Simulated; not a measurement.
# WN, ωPBEh: a self-consistent calculation at fixed positions

Program: an electronic-structure code (development build), plane waves with its own PAW datasets. The cell is a known structure type with other elements put in, then strained and with its atoms displaced. It was generated, and needn't be a real material.

## Input

Lengths are in Å, energies in eV and positions fractional. Keys for the starting density, mixing and convergence are left out.

```yaml
crystal:
  lattice:
    - [0.000502, 2.128177, 2.122072]
    - [2.114018, 0.017451, 2.105123]
    - [2.133623, 2.130834, -0.002154]
  atoms:
    - { symbol: W, position: [0.000176, 0.08557, 0.955639], spin: 1.0 }
    - { symbol: "N", position: [0.484949, 0.54976, 0.471411], spin: 0.0 }
kpoints:
  mp_grid: { grid: [4, 5, 4], shift: [0, 0, 0] }
magnetization:
  spin_polarized: true
scf:
  occupations: { method: gaussian, width: 0.2228 }
hamiltonian:
  pseudopotentials: { kind: paw }
  xc: wpbeh
basis:
  ecutwfc: 420
```

## Result

The hybrid ran on the mesh above. Its free energy and density were then corrected to a 7×7×7 mesh, by adding the change that a PBE run showed between the two meshes.

- Free energy: -10758.7445 eV per cell, -5379.3722 eV per atom (its zero depends on the PAW datasets)
- Valence electrons: 19
- k-points at the start of the run: 42
- Spin: collinear, with every site's spin moment under 0.01 μB

Electrons near each atom are the smooth valence density's integral over a sphere (radii in Å: W 1.40, N 1.02). The spheres may overlap, only waves up to 11 Å⁻¹ are summed, and the values aren't ionic charges.

| Atom | Electrons |
|---|---|
| W 1 | 13.15 |
| N 2 | 5.33 |

Long-wave Fourier components of the smooth valence density, as the integral over the cell of the density times exp(-iG·r), in electrons:

| h k l | d, Å | Re | Im |
|---|---|---|---|
| 0 0 1 | 2.457 | 2.64 | 1.06 |
| 1 1 1 | 2.454 | 2.61 | -1.37 |
| 1 0 0 | 2.453 | 2.82 | -0.28 |
| 0 1 0 | 2.427 | 2.08 | -2.00 |
| 0 1 1 | 2.123 | 6.51 | -1.43 |
| 1 0 1 | 2.121 | 6.41 | 1.82 |
| 1 1 0 | 2.115 | 5.94 | -2.72 |
| 1 1 2 | 1.508 | 2.93 | 0.20 |
| 1 0 -1 | 1.505 | 2.84 | -0.58 |
| 2 1 1 | 1.503 | 2.83 | -0.38 |
| 1 -1 0 | 1.493 | 2.51 | 1.32 |
| 0 1 -1 | 1.492 | 2.15 | -1.76 |
| 1 2 1 | 1.492 | 2.23 | -1.59 |
| 0 1 2 | 1.286 | 0.30 | 0.01 |

This state isn't known to be the ground state.
